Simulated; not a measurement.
# Cr4Si2O8, PBE: a self-consistent calculation at fixed positions

Program: an electronic-structure code (development build), plane waves with its own PAW datasets. The cell matches entry 9006276 of the Crystallography Open Database, at 1.049 times its volume per atom.

## Input

Lengths are in Å, energies in eV and positions fractional. Keys for the starting density, mixing and convergence are left out.

```yaml
crystal:
  lattice:
    - [0.0, 5.67436814, 4.87368731]
    - [2.8968795, 0.0, 4.87368731]
    - [2.8968795, 5.67436814, 0.0]
  atoms:
    - { symbol: Cr, position: [0.4816, 0.4816, 0.7684], spin: 3.0 }
    - { symbol: Cr, position: [0.7684, 0.7684, 0.4816], spin: 3.0 }
    - { symbol: Cr, position: [0.5184, 0.5184, 0.2316], spin: 3.0 }
    - { symbol: Cr, position: [0.2316, 0.2316, 0.5184], spin: 3.0 }
    - { symbol: Si, position: [0.125, 0.125, 0.125] }
    - { symbol: Si, position: [0.875, 0.875, 0.875] }
    - { symbol: O, position: [0.3229, 0.1401, 0.7747] }
    - { symbol: O, position: [0.1401, 0.3229, 0.2623] }
    - { symbol: O, position: [0.2623, 0.7747, 0.1401] }
    - { symbol: O, position: [0.7747, 0.2623, 0.3229] }
    - { symbol: O, position: [0.6771, 0.8599, 0.2253] }
    - { symbol: O, position: [0.8599, 0.6771, 0.7377] }
    - { symbol: O, position: [0.7377, 0.2253, 0.8599] }
    - { symbol: O, position: [0.2253, 0.7377, 0.6771] }
kpoints:
  mp_grid: { grid: [4, 4, 4], shift: [0.5, 0.0, 0.5] }
magnetization:
  spin_polarized: true
scf:
  occupations: { method: fermi_dirac }
hamiltonian:
  pseudopotentials: { kind: paw }
  xc: pbe
basis:
  ecutwfc: 420
```

## Result

- Free energy: -19329.1953 eV per cell, -1380.6568 eV per atom (its zero depends on the PAW datasets)
- Energy extrapolated to zero smearing: -19329.1945 eV per cell
- Valence electrons: 112
- k-points at the start of the run: 32 (the crystal's symmetry wasn't imposed)
- Spin: collinear
- Total spin moment of the cell: about 0.0 μB

Electrons near each atom are the smooth valence density's integral over a sphere (radii in Å: Cr 1.40, Si 1.40, O 0.95). The spheres may overlap, only waves up to 11 Å⁻¹ are summed, and the values aren't ionic charges. The spin moments are the program's own, from other spheres that don't overlap.

| Atom | Electrons | Spin moment, μB |
|---|---|---|
| Cr 1 | 13.26 | -2.89 |
| Cr 2 | 13.26 | 2.89 |
| Cr 3 | 13.26 | 2.89 |
| Cr 4 | 13.26 | -2.89 |
| Si 5 | 6.66 | 0.00 |
| Si 6 | 6.66 | 0.00 |
| O 7 | 5.81 | -0.01 |
| O 8 | 5.81 | -0.01 |
| O 9 | 5.81 | 0.01 |
| O 10 | 5.81 | 0.01 |
| O 11 | 5.81 | 0.01 |
| O 12 | 5.81 | 0.01 |
| O 13 | 5.81 | -0.01 |
| O 14 | 5.81 | -0.01 |

Long-wave Fourier components of the smooth valence density, as its integral over the cell times exp(-iG·r), in electrons:

| h k l | d, Å | Re | Im |
|---|---|---|---|
| 0 0 1 | 4.561 | -14.3 | 0.00 |
| 0 1 0 | 4.561 | -14.3 | 0.00 |
| 1 0 0 | 4.561 | -14.3 | 0.00 |
| 1 1 1 | 4.561 | 14.3 | 0.00 |
| 0 1 -1 | 3.697 | -1.07 | 0.00 |
| 2 1 1 | 3.697 | 1.07 | 0.00 |
| 1 0 2 | 3.012 | 0.21 | 0.00 |
| 1 -1 1 | 3.012 | -0.21 | 0.00 |
| 2 0 1 | 3.012 | 0.21 | 0.00 |
| 2 1 2 | 3.012 | 0.21 | 0.00 |
| 2 0 2 | 2.837 | -26.1 | 0.00 |
| 1 1 -1 | 2.749 | 27.6 | 0.00 |
| 1 2 0 | 2.749 | -27.6 | 0.00 |
| 2 1 0 | 2.749 | -27.6 | 0.00 |

This state isn't known to be the ground state.
